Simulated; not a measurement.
# Ag2F6RbBe, a composed functional: a self-consistent calculation at fixed positions

Program: an electronic-structure code (development build), plane waves with its own PAW datasets. The cell is a crystal's, with a point defect. It was generated, and needn't be a real material.

## Input

Lengths are in Å, energies in eV and positions fractional. Keys for the starting density, mixing and convergence are left out.

```yaml
crystal:
  lattice:
    - [-3.048837, 3.123934, 4.058581]
    - [2.802805, -3.072373, 3.835211]
    - [2.9518, 2.975336, -4.01988]
  atoms:
    - { symbol: Ag, position: [0.480343, 0.991411, 0.42952] }
    - { symbol: Ag, position: [0.991973, 0.45984, 0.434639] }
    - { symbol: F, position: [0.73143, 0.237634, 0.472488] }
    - { symbol: F, position: [0.240582, 0.76565, 0.506278] }
    - { symbol: Rb, position: [0.279721, 0.292701, 0.980674] }
    - { symbol: Be, position: [0.704166, 0.797931, 0.012164] }
    - { symbol: F, position: [0.729782, 0.236284, 0.938224] }
    - { symbol: F, position: [0.213423, 0.237594, 0.461742] }
    - { symbol: F, position: [0.248409, 0.691283, 0.036621] }
    - { symbol: F, position: [0.777286, 0.731226, 0.465877] }
kpoints:
  mp_grid: { grid: [4, 4, 5], shift: [0.0, 0.5, 0.0] }
magnetization:
  spin_polarized: false
scf:
  occupations: { method: fermi_dirac }
  lower_state_search: "off"
hamiltonian:
  pseudopotentials: { kind: paw }
  xc: { exchange: pbe, correlation: pbe }
basis:
  ecutwfc: 420
```

## Result

- Free energy: -23381.4584 eV per cell, -2338.1458 eV per atom (its zero depends on the PAW datasets)
- Energy extrapolated to zero smearing: -23381.3850 eV per cell
- Valence electrons: 91
- k-points at the start of the run: 40
- Spin: not polarised

Electrons near each atom are the smooth valence density's integral over a sphere (radii in Å: Ag 1.40, F 0.96, Rb 1.40, Be 1.31). The spheres may overlap, only waves up to 11 Å⁻¹ are summed, and the values aren't ionic charges.

| Atom | Electrons |
|---|---|
| Ag 1 | 19.28 |
| Ag 2 | 18.64 |
| F 3 | 6.81 |
| F 4 | 6.73 |
| Rb 5 | 7.63 |
| Be 6 | 0.89 |
| F 7 | 6.70 |
| F 8 | 6.74 |
| F 9 | 6.93 |
| F 10 | 6.67 |

Long-wave Fourier components of the smooth valence density, as its integral over the cell times exp(-iG·r), in electrons:

| h k l | d, Å | Re | Im |
|---|---|---|---|
| 1 0 0 | 4.849 | 0.12 | -6.56 |
| 0 1 -1 | 4.796 | -6.09 | -2.54 |
| 1 0 -1 | 4.787 | -2.25 | -4.18 |
| 0 1 0 | 4.509 | -1.81 | -8.55 |
| 1 -1 0 | 4.249 | -35.6 | 2.76 |
| 0 0 1 | 4.115 | -33.3 | -14.3 |
| 1 1 -1 | 3.941 | 34.2 | -1.32 |
| 1 -1 1 | 3.048 | 18.5 | 10.7 |
| 2 0 -1 | 2.971 | -17.9 | 6.86 |
| 1 1 -2 | 2.901 | -14.5 | 20.5 |
| 1 -1 -1 | 2.872 | 15.5 | -5.53 |
| 0 2 -1 | 2.814 | -13.6 | 0.71 |
| 1 1 0 | 2.794 | -16.6 | -1.45 |
| 2 -1 0 | 2.611 | 5.64 | 0.15 |

This state isn't known to be the ground state.
